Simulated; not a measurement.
# KBi2O6, PBE: a self-consistent calculation at fixed positions

Program: an electronic-structure code (development build), plane waves with its own PAW datasets. The cell is a known structure type with other elements put in, at an estimated volume. It was generated, and needn't be a real material.

## Input

Lengths are in Å, energies in eV and positions fractional. Keys for the starting density, mixing and convergence are left out.

```yaml
crystal:
  lattice:
    - [2.797274, 4.84502, 0.0]
    - [-2.797274, 4.84502, 0.0]
    - [0.0, 0.0, 5.391994]
  atoms:
    - { symbol: K, position: [0.0, 0.0, 0.0] }
    - { symbol: Bi, position: [0.33333, 0.33334, 0.5] }
    - { symbol: Bi, position: [0.66667, 0.66666, 0.5] }
    - { symbol: O, position: [0.6278, 0.3722, 0.2764] }
    - { symbol: O, position: [0.0, 0.6278, 0.2764] }
    - { symbol: O, position: [0.3722, 0.0, 0.2764] }
    - { symbol: O, position: [0.0, 0.3722, 0.7236] }
    - { symbol: O, position: [0.3722, 0.6278, 0.7236] }
    - { symbol: O, position: [0.6278, 0.0, 0.7236] }
kpoints:
  mp_grid: { grid: [4, 4, 4], shift: [0.0, 0.0, 0.0] }
magnetization:
  spin_polarized: false
scf:
  occupations: { method: fermi_dirac, width: 0.0512 }
  lower_state_search: "off"
hamiltonian:
  pseudopotentials: { kind: paw }
  xc: pbe
basis:
  ecutwfc: 420
```

## Result

- Free energy: -29727.3140 eV per cell, -3303.0349 eV per atom (its zero depends on the PAW datasets)
- Energy extrapolated to zero smearing: -29727.2600 eV per cell
- Valence electrons: 75
- k-points at the start of the run: 13
- Spin: not polarised

Electrons near each atom are the smooth valence density's integral over a sphere (radii in Å: K 1.40, Bi 1.40, O 0.95). The spheres may overlap, only waves up to 11 Å⁻¹ are summed, and the values aren't ionic charges.

| Atom | Electrons |
|---|---|
| K 1 | 7.92 |
| Bi 2 | 13.06 |
| Bi 3 | 13.06 |
| O 4 | 5.57 |
| O 5 | 5.57 |
| O 6 | 5.57 |
| O 7 | 5.57 |
| O 8 | 5.57 |
| O 9 | 5.57 |

Long-wave Fourier components of the smooth valence density, as its integral over the cell times exp(-iG·r), in electrons:

| h k l | d, Å | Re | Im |
|---|---|---|---|
| 0 0 1 | 5.392 | -21.5 | 0.00 |
| 0 1 0 | 4.845 | -8.32 | 0.00 |
| 1 0 0 | 4.845 | -8.32 | 0.00 |
| 1 1 0 | 4.845 | -8.32 | 0.00 |
| 0 1 1 | 3.604 | 15.6 | 0.00 |
| 0 1 -1 | 3.604 | 15.6 | 0.00 |
| 1 0 1 | 3.604 | 15.6 | 0.00 |
| 1 0 -1 | 3.604 | 15.6 | 0.00 |
| 1 1 1 | 3.604 | 15.6 | 0.00 |
| 1 1 -1 | 3.604 | 15.6 | 0.00 |
| 1 2 0 | 2.797 | 7.06 | 0.00 |
| 1 -1 0 | 2.797 | 7.06 | 0.00 |
| 2 1 0 | 2.797 | 7.06 | 0.00 |
| 0 0 2 | 2.696 | -4.76 | 0.00 |

This state isn't known to be the ground state.
